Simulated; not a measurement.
# Ag2CaRu2, HSE06: a self-consistent calculation at fixed positions

Program: an electronic-structure code (development build), plane waves with its own PAW datasets. The cell is a known structure type with other elements put in, then strained and with its atoms displaced. It was generated, and needn't be a real material.

## Input

Lengths are in Å, energies in eV and positions fractional. Keys for the starting density, mixing and convergence are left out.

```yaml
crystal:
  lattice:
    - [2.032298, 3.402932, -0.004255]
    - [-1.955299, 3.358476, 0.000467]
    - [-0.007818, -0.003621, 6.661483]
  atoms:
    - { symbol: Ag, position: [0.338418, 0.323112, 0.378578] }
    - { symbol: Ag, position: [0.668741, 0.672856, 0.624034] }
    - { symbol: Ca, position: [0.999257, 0.001226, 0.99788] }
    - { symbol: Ru, position: [0.337785, 0.320567, 0.749692] }
    - { symbol: Ru, position: [0.651915, 0.676263, 0.256963] }
kpoints:
  mp_grid: { grid: [3, 3, 2], shift: [0, 0, 0] }
magnetization:
  spin_polarized: false
scf:
  occupations: { method: fermi_dirac }
hamiltonian:
  pseudopotentials: { kind: paw }
  xc: hse06
basis:
  ecutwfc: 420
```

## Result

The hybrid ran on the mesh above. Its free energy and density were then corrected to a 5×5×3 mesh, by adding the change that a PBE run showed between the two meshes.

- Free energy: -28757.4729 eV per cell, -5751.4946 eV per atom (its zero depends on the PAW datasets)
- Valence electrons: 80
- k-points at the start of the run: 10
- Spin: not polarised

Electrons near each atom are the smooth valence density's integral over a sphere (radii in Å: Ag 1.40, Ca 1.40, Ru 1.40). The spheres may overlap, only waves up to 11 Å⁻¹ are summed, and the values aren't ionic charges.

| Atom | Electrons |
|---|---|
| Ag 1 | 18.65 |
| Ag 2 | 18.65 |
| Ca 3 | 8.68 |
| Ru 4 | 15.42 |
| Ru 5 | 15.43 |

Long-wave Fourier components of the smooth valence density, as its integral over the cell times exp(-iG·r), in electrons:

| h k l | d, Å | Re | Im |
|---|---|---|---|
| 0 0 1 | 6.662 | -16.9 | 0.34 |
| 1 0 0 | 3.469 | -19.8 | -0.05 |
| 0 1 0 | 3.401 | -15.7 | -0.31 |
| 1 1 0 | 3.380 | -19.3 | -0.34 |
| 0 0 2 | 3.331 | -14.2 | 1.04 |
| 1 0 -1 | 3.080 | 14.2 | -1.27 |
| 1 0 1 | 3.073 | 16.4 | 0.46 |
| 0 1 1 | 3.031 | 15.9 | -0.20 |
| 0 1 -1 | 3.027 | 12.3 | -0.16 |
| 1 1 -1 | 3.015 | 17.4 | 0.99 |
| 1 1 1 | 3.013 | 13.7 | -0.75 |
| 1 0 -2 | 2.405 | -4.61 | 0.67 |
| 1 0 2 | 2.399 | 29.8 | -0.60 |
| 0 1 2 | 2.381 | 28.5 | -0.17 |

This state isn't known to be the ground state.
